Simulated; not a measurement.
# Tb2Ge2S8K2, PBE: a self-consistent calculation at fixed positions

Program: an electronic-structure code (development build), plane waves with its own PAW datasets. The cell is strained, with displaced atoms. It was generated, and needn't be a real material.

## Input

Lengths are in Å, energies in eV and positions fractional. Keys for the starting density, mixing and convergence are left out.

```yaml
crystal:
  lattice:
    - [6.157702, -0.020673, -0.087219]
    - [-0.021229, 6.531786, -0.332409]
    - [-2.645096, -0.401753, 8.009827]
  atoms:
    - { symbol: Tb, position: [0.239169, 0.137997, 0.56316] }
    - { symbol: Tb, position: [0.775365, 0.638265, 0.45198] }
    - { symbol: Ge, position: [0.21247, 0.61156, 0.318573] }
    - { symbol: Ge, position: [0.774743, 0.092783, 0.673295] }
    - { symbol: S, position: [0.020325, 0.869892, 0.293523] }
    - { symbol: S, position: [0.989162, 0.360642, 0.706565] }
    - { symbol: S, position: [0.012074, 0.840723, 0.716286] }
    - { symbol: S, position: [0.958612, 0.361389, 0.285634] }
    - { symbol: S, position: [0.564354, 0.098671, 0.836124] }
    - { symbol: S, position: [0.401269, 0.585107, 0.155441] }
    - { symbol: S, position: [0.567946, 0.042887, 0.411675] }
    - { symbol: S, position: [0.435249, 0.535779, 0.577702] }
    - { symbol: K, position: [0.270422, 0.117682, 0.069021] }
    - { symbol: K, position: [0.738061, 0.616184, 0.936573] }
kpoints:
  mp_grid: { grid: [3, 3, 3], shift: [0.0, 0.5, 0.0] }
magnetization:
  spin_polarized: false
scf:
  occupations: { method: fermi_dirac }
  lower_state_search: "off"
hamiltonian:
  pseudopotentials: { kind: paw }
  xc: pbe
basis:
  ecutwfc: 420
```

## Result

- Free energy: -38774.0130 eV per cell, -2769.5724 eV per atom (its zero depends on the PAW datasets)
- Energy extrapolated to zero smearing: -38773.1860 eV per cell
- Valence electrons: 132
- k-points at the start of the run: 14
- Spin: not polarised

Electrons near each atom are the smooth valence density's integral over a sphere (radii in Å: Tb 1.40, Ge 1.40, S 1.32, K 1.40). The spheres may overlap, only waves up to 11 Å⁻¹ are summed, and the values aren't ionic charges.

| Atom | Electrons |
|---|---|
| Tb 1 | 16.96 |
| Tb 2 | 16.96 |
| Ge 3 | 13.84 |
| Ge 4 | 13.75 |
| S 5 | 5.58 |
| S 6 | 5.51 |
| S 7 | 5.50 |
| S 8 | 5.45 |
| S 9 | 5.46 |
| S 10 | 5.51 |
| S 11 | 5.45 |
| S 12 | 5.40 |
| K 13 | 7.86 |
| K 14 | 7.84 |

Long-wave Fourier components of the smooth valence density, as its integral over the cell times exp(-iG·r), in electrons:

| h k l | d, Å | Re | Im |
|---|---|---|---|
| 0 0 1 | 7.940 | -38.1 | 0.84 |
| 0 1 0 | 6.506 | 0.20 | 0.75 |
| 1 0 0 | 5.816 | 8.81 | -0.17 |
| 1 0 -1 | 5.662 | 9.56 | -0.38 |
| 0 1 -1 | 5.305 | -20.5 | -22.0 |
| 0 1 1 | 4.798 | 18.5 | 20.4 |
| 1 -1 0 | 4.423 | 10.9 | -8.19 |
| 1 1 -1 | 4.347 | 6.73 | -0.12 |
| 1 1 0 | 4.254 | -14.6 | -2.37 |
| 1 -1 -1 | 4.199 | -5.53 | -3.86 |
| 1 0 1 | 4.095 | -23.3 | -2.50 |
| 0 0 2 | 3.970 | 3.24 | -2.85 |
| 1 0 -2 | 3.936 | 1.05 | 1.22 |
| 1 -1 1 | 3.598 | -6.53 | 5.89 |

This state isn't known to be the ground state.
